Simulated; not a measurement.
# Te18Pt3K6, a composed functional: a self-consistent calculation at fixed positions

Program: an electronic-structure code (development build), plane waves with its own PAW datasets. The cell is a slab in vacuum. It was generated, and needn't be a real material.

## Input

Lengths are in Å, energies in eV and positions fractional. Keys for the starting density, mixing and convergence are left out.

```yaml
crystal:
  lattice:
    - [5.928004, 0.0, 0.0]
    - [-0.15576, -7.130002, 0.0]
    - [0.0, 0.0, 34.57057417]
  atoms:
    - { symbol: Te, position: [0.226997, 0.798534, 0.24735588] }
    - { symbol: Te, position: [0.215956, 0.322422, 0.42034457] }
    - { symbol: Te, position: [0.170225, 0.82585, 0.60073064] }
    - { symbol: Te, position: [0.282158, 0.24482, 0.24587385] }
    - { symbol: Te, position: [0.19208, 0.772778, 0.42364339] }
    - { symbol: Te, position: [0.188414, 0.295735, 0.60105022] }
    - { symbol: Te, position: [0.20071, 0.553423, 0.34186958] }
    - { symbol: Te, position: [0.204762, 0.050753, 0.51929478] }
    - { symbol: Te, position: [0.169469, 0.564436, 0.69727045] }
    - { symbol: Te, position: [0.746404, 0.786589, 0.36710966] }
    - { symbol: Te, position: [0.666148, 0.28997, 0.54899055] }
    - { symbol: Te, position: [0.678924, 0.795779, 0.72481867] }
    - { symbol: Te, position: [0.749764, 0.056339, 0.27747029] }
    - { symbol: Te, position: [0.70743, 0.548275, 0.45427232] }
    - { symbol: Te, position: [0.676257, 0.054077, 0.62086471] }
    - { symbol: Te, position: [0.727368, 0.315882, 0.36957119] }
    - { symbol: Te, position: [0.681016, 0.843286, 0.54496789] }
    - { symbol: Te, position: [0.624229, 0.319993, 0.72520296] }
    - { symbol: Pt, position: [0.963031, 0.528852, 0.39233776] }
    - { symbol: Pt, position: [0.937671, 0.052638, 0.57667698] }
    - { symbol: Pt, position: [0.884402, 0.566344, 0.75412616] }
    - { symbol: K, position: [0.735856, 0.541999, 0.27824926] }
    - { symbol: K, position: [0.708946, 0.040906, 0.45783799] }
    - { symbol: K, position: [0.656513, 0.56396, 0.63561792] }
    - { symbol: K, position: [0.256619, 0.03168, 0.33262745] }
    - { symbol: K, position: [0.211856, 0.580533, 0.5123488] }
    - { symbol: K, position: [0.190652, 0.057873, 0.69348508] }
kpoints:
  mp_grid: { grid: [3, 3, 1], shift: [0.0, 0.5, 0.0] }
magnetization:
  spin_polarized: false
scf:
  occupations: { method: gaussian, width: 0.049 }
  lower_state_search: "off"
hamiltonian:
  pseudopotentials: { kind: paw }
  xc: { exchange: r2scan, correlation: pbe }
efield:
  axis: 3
  dipole_correction: true
basis:
  ecutwfc: 500
```

## Result

- Free energy: -172751.7798 eV per cell, -6398.2141 eV per atom (its zero depends on the PAW datasets)
- Energy extrapolated to zero smearing: -172751.7636 eV per cell
- Valence electrons: 396
- k-points at the start of the run: 5
- Spin: not polarised

Electrons near each atom are the smooth valence density's integral over a sphere (radii in Å: Te 1.40, Pt 1.40, K 1.40). The spheres may overlap, only waves up to 11 Å⁻¹ are summed, and the values aren't ionic charges.

| Atom | Electrons |
|---|---|
| Te 1 | 13.92 |
| Te 2 | 14.27 |
| Te 3 | 14.32 |
| Te 4 | 13.89 |
| Te 5 | 14.20 |
| Te 6 | 14.22 |
| Te 7 | 14.36 |
| Te 8 | 14.16 |
| Te 9 | 14.02 |
| Te 10 | 14.19 |
| Te 11 | 14.13 |
| Te 12 | 14.24 |
| Te 13 | 13.89 |
| Te 14 | 14.10 |
| Te 15 | 14.50 |
| Te 16 | 14.45 |
| Te 17 | 14.28 |
| Te 18 | 14.08 |
| Pt 19 | 18.36 |
| Pt 20 | 18.27 |
| Pt 21 | 17.18 |
| K 22 | 7.84 |
| K 23 | 7.85 |
| K 24 | 7.85 |
| K 25 | 7.87 |
| K 26 | 7.86 |
| K 27 | 7.83 |

Long-wave Fourier components of the smooth valence density, as its integral over the cell times exp(-iG·r), in electrons:

| h k l | d, Å | Re | Im |
|---|---|---|---|
| 0 0 1 | 34.571 | -231 | -4.38 |
| 0 0 2 | 17.285 | -23.2 | 0.89 |
| 0 0 3 | 11.524 | 62.0 | 2.93 |
| 0 0 4 | 8.643 | 12.5 | -10.8 |
| 0 1 0 | 7.130 | -11.5 | 6.67 |
| 0 1 1 | 6.983 | -5.62 | 2.68 |
| 0 1 -1 | 6.983 | -1.32 | -1.05 |
| 0 0 5 | 6.914 | 21.5 | 33.0 |
| 0 1 2 | 6.591 | 8.00 | -60.7 |
| 0 1 -2 | 6.591 | 38.6 | 41.1 |
| 0 1 3 | 6.063 | 8.94 | 89.6 |
| 0 1 -3 | 6.063 | -47.9 | -80.0 |
| 1 0 0 | 5.927 | 31.8 | 15.7 |
| 1 0 1 | 5.841 | -51.2 | -12.8 |

This state isn't known to be the ground state.
